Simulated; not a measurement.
# K2Na2, a composed functional: a self-consistent calculation at fixed positions

Program: an electronic-structure code (development build), plane waves with its own PAW datasets. The system is an isolated atom, molecule or cluster in a periodic box.

## Input

Lengths are in Å, energies in eV and positions fractional. Keys for the starting density, mixing and convergence are left out.

```yaml
crystal:
  lattice:
    - [17.254966, 0.0, 0.0]
    - [0.0, 17.254966, 0.0]
    - [0.0, 0.0, 17.254966]
  atoms:
    - { symbol: K, position: [0.5, 0.5, 0.5] }
    - { symbol: Na, position: [0.576137191, 0.368126573, 0.630122923] }
    - { symbol: Na, position: [0.576137191, 0.368126573, 0.369877077] }
    - { symbol: K, position: [0.5, 0.5, 0.239754153] }
kpoints:
  mp_grid: { grid: [1, 1, 1], shift: [0, 0, 0] }
magnetization:
  spin_polarized: false
scf:
  occupations: { method: fermi_dirac, width: 0.0147 }
hamiltonian:
  pseudopotentials: { kind: paw }
  xc: { exchange: pbesol, correlation: pbesol, exx: { coeff: 0.435 } }
basis:
  ecutwfc: 420
```

## Result

- Free energy: -6018.6447 eV per cell, -1504.6612 eV per atom (its zero depends on the PAW datasets)
- Valence electrons: 36
- k-points at the start of the run: 1
- Spin: not polarised

Electrons near each atom are the smooth valence density's integral over a sphere (radii in Å: K 1.40, Na 1.40). The spheres may overlap, only waves up to 11 Å⁻¹ are summed, and the values aren't ionic charges.

| Atom | Electrons |
|---|---|
| K 1 | 7.81 |
| Na 2 | 8.21 |
| Na 3 | 8.19 |
| K 4 | 7.81 |

Long-wave Fourier components of the smooth valence density, as its integral over the cell times exp(-iG·r), in electrons:

| h k l | d, Å | Re | Im |
|---|---|---|---|
| 0 0 1 | 17.255 | -20.4 | -8.59 |
| 0 1 0 | 17.255 | -29.5 | -13.3 |
| 1 0 0 | 17.255 | -33.2 | 8.28 |
| 0 1 1 | 12.201 | 16.2 | 17.4 |
| 0 1 -1 | 12.201 | 16.1 | 0.51 |
| 1 0 1 | 12.201 | 18.7 | 2.83 |
| 1 0 -1 | 12.201 | 18.7 | -14.0 |
| 1 1 0 | 12.201 | 33.4 | 6.05 |
| 1 -1 0 | 12.201 | 21.7 | -17.2 |
| 1 1 1 | 9.962 | -18.9 | -12.3 |
| 1 1 -1 | 9.962 | -18.9 | 4.13 |
| 1 -1 1 | 9.962 | -11.0 | 3.32 |
| 1 -1 -1 | 9.962 | -10.9 | 19.9 |
| 0 0 2 | 8.627 | -1.14 | -1.05 |

This state isn't known to be the ground state.
